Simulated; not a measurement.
# Lu2Br2O2Ag4Sb2S4, r2SCAN: a self-consistent calculation at fixed positions

Program: an electronic-structure code (development build), plane waves with its own PAW datasets. The cell is a stack of two films. It was generated, and needn't be a real material.

## Input

Lengths are in Å, energies in eV and positions fractional. Keys for the starting density, mixing and convergence are left out.

```yaml
crystal:
  lattice:
    - [3.817936, -0.096621, 0.047945]
    - [-0.202506, 8.0738, 0.008809]
    - [0.132032, 0.011574, 10.888695]
  atoms:
    - { symbol: Lu, position: [0.006118, 0.73762, 0.26094] }
    - { symbol: Lu, position: [0.475638, 0.016356, 0.08088] }
    - { symbol: Br, position: [0.480929, 0.554654, 0.08759] }
    - { symbol: Br, position: [0.96383, 0.205252, 0.258503] }
    - { symbol: O, position: [0.504281, 0.888106, 0.260432] }
    - { symbol: O, position: [0.990981, 0.86056, 0.084997] }
    - { symbol: Ag, position: [0.713819, 0.847285, 0.536257] }
    - { symbol: Ag, position: [0.115953, 0.355609, 0.953588] }
    - { symbol: Ag, position: [0.395644, 0.530663, 0.654039] }
    - { symbol: Ag, position: [0.503981, 0.052502, 0.848655] }
    - { symbol: Sb, position: [0.806064, 0.710344, 0.886231] }
    - { symbol: Sb, position: [0.013405, 0.205055, 0.602402] }
    - { symbol: S, position: [0.37189, 0.062944, 0.449293] }
    - { symbol: S, position: [0.945267, 0.569747, 0.461698] }
    - { symbol: S, position: [0.72283, 0.325823, 0.768674] }
    - { symbol: S, position: [0.172314, 0.821768, 0.7416] }
kpoints:
  mp_grid: { grid: [5, 3, 2], shift: [0.0, 0.5, 0.5] }
magnetization:
  spin_polarized: false
scf:
  occupations: { method: fermi_dirac }
  lower_state_search: "off"
hamiltonian:
  pseudopotentials: { kind: paw }
  xc: r2scan
basis:
  ecutwfc: 500
```

## Result

- Free energy: -83252.4731 eV per cell, -5203.2796 eV per atom (its zero depends on the PAW datasets)
- Energy extrapolated to zero smearing: -83252.3926 eV per cell
- Valence electrons: 206
- k-points at the start of the run: 15
- Spin: not polarised

Electrons near each atom are the smooth valence density's integral over a sphere (radii in Å: Lu 1.40, Br 1.40, O 0.95, Ag 1.40, Sb 1.40, S 1.32). The spheres may overlap, only waves up to 11 Å⁻¹ are summed, and the values aren't ionic charges.

| Atom | Electrons |
|---|---|
| Lu 1 | 22.92 |
| Lu 2 | 22.92 |
| Br 3 | 6.22 |
| Br 4 | 6.07 |
| O 5 | 5.69 |
| O 6 | 5.71 |
| Ag 7 | 18.02 |
| Ag 8 | 17.97 |
| Ag 9 | 17.98 |
| Ag 10 | 18.18 |
| Sb 11 | 13.13 |
| Sb 12 | 13.05 |
| S 13 | 5.22 |
| S 14 | 5.29 |
| S 15 | 5.48 |
| S 16 | 5.49 |

Long-wave Fourier components of the smooth valence density, as its integral over the cell times exp(-iG·r), in electrons:

| h k l | d, Å | Re | Im |
|---|---|---|---|
| 0 0 1 | 10.886 | 18.0 | 10.7 |
| 0 1 0 | 8.066 | 24.4 | 23.8 |
| 0 1 1 | 6.490 | 35.6 | -27.4 |
| 0 1 -1 | 6.471 | -12.6 | 4.62 |
| 0 0 2 | 5.443 | 5.52 | -15.7 |
| 0 1 2 | 4.518 | 7.90 | -19.9 |
| 0 1 -2 | 4.505 | 7.05 | -14.0 |
| 0 2 0 | 4.033 | -1.62 | 1.63 |
| 1 0 0 | 3.813 | -2.42 | 1.10 |
| 0 2 1 | 3.786 | 18.9 | 15.6 |
| 0 2 -1 | 3.778 | 12.3 | -9.79 |
| 0 0 3 | 3.629 | -3.21 | 33.3 |
| 1 0 1 | 3.627 | -12.8 | -28.6 |
| 1 0 -1 | 3.571 | -10.1 | 7.61 |

This state isn't known to be the ground state.
